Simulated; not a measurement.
# Rh3Zr3Sn3, r2SCAN: a self-consistent calculation at fixed positions

Program: an electronic-structure code (development build), plane waves with its own PAW datasets. The cell is a known structure type with other elements put in, at an estimated volume. It was generated, and needn't be a real material.

## Input

Lengths are in Å, energies in eV and positions fractional. Keys for the starting density, mixing and convergence are left out.

```yaml
crystal:
  lattice:
    - [7.18148581, 0.0, 0.0]
    - [-3.5907434, 6.21935291, 0.0]
    - [0.0, 0.0, 3.591724]
  atoms:
    - { symbol: Rh, position: [0.0, 0.0, 0.5] }
    - { symbol: Zr, position: [0.602, 0.0, 0.5] }
    - { symbol: Zr, position: [0.398, 0.398, 0.5] }
    - { symbol: Zr, position: [0.0, 0.602, 0.5] }
    - { symbol: Sn, position: [0.265, 0.0, 0.0] }
    - { symbol: Sn, position: [0.735, 0.735, 0.0] }
    - { symbol: Sn, position: [0.0, 0.265, 0.0] }
    - { symbol: Rh, position: [0.3333, 0.6667, 0.0] }
    - { symbol: Rh, position: [0.6667, 0.3333, 0.0] }
kpoints:
  mp_grid: { grid: [3, 3, 5], shift: [0.0, 0.0, 0.5] }
magnetization:
  spin_polarized: false
scf:
  occupations: { method: fermi_dirac }
  lower_state_search: "off"
hamiltonian:
  pseudopotentials: { kind: paw }
  xc: r2scan
basis:
  ecutwfc: 500
```

## Result

- Free energy: -49953.9912 eV per cell, -5550.4435 eV per atom (its zero depends on the PAW datasets)
- Energy extrapolated to zero smearing: -49953.9557 eV per cell
- Valence electrons: 129
- k-points at the start of the run: 12
- Spin: not polarised

Electrons near each atom are the smooth valence density's integral over a sphere (radii in Å: Rh 1.40, Zr 1.40, Sn 1.40). The spheres may overlap, only waves up to 11 Å⁻¹ are summed, and the values aren't ionic charges.

| Atom | Electrons |
|---|---|
| Rh 1 | 16.77 |
| Zr 2 | 10.04 |
| Zr 3 | 10.04 |
| Zr 4 | 10.04 |
| Sn 5 | 12.65 |
| Sn 6 | 12.65 |
| Sn 7 | 12.65 |
| Rh 8 | 16.58 |
| Rh 9 | 16.58 |

Long-wave Fourier components of the smooth valence density, as its integral over the cell times exp(-iG·r), in electrons:

| h k l | d, Å | Re | Im |
|---|---|---|---|
| 0 1 0 | 6.219 | 3.81 | 0.00 |
| 1 0 0 | 6.219 | 3.81 | 0.00 |
| 1 -1 0 | 6.219 | 3.79 | 0.00 |
| 0 0 1 | 3.592 | 19.2 | 0.00 |
| 1 1 0 | 3.591 | 16.5 | -5.16 |
| 1 -2 0 | 3.591 | 16.5 | -5.16 |
| 2 -1 0 | 3.591 | 16.5 | 5.16 |
| 0 1 1 | 3.110 | -11.7 | 0.00 |
| 0 1 -1 | 3.110 | -11.7 | 0.00 |
| 1 0 1 | 3.110 | -11.7 | 0.00 |
| 1 0 -1 | 3.110 | -11.7 | 0.00 |
| 1 -1 1 | 3.110 | -11.7 | 0.00 |
| 1 -1 -1 | 3.110 | -11.7 | 0.00 |
| 0 2 0 | 3.110 | 1.43 | 0.00 |

This state isn't known to be the ground state.
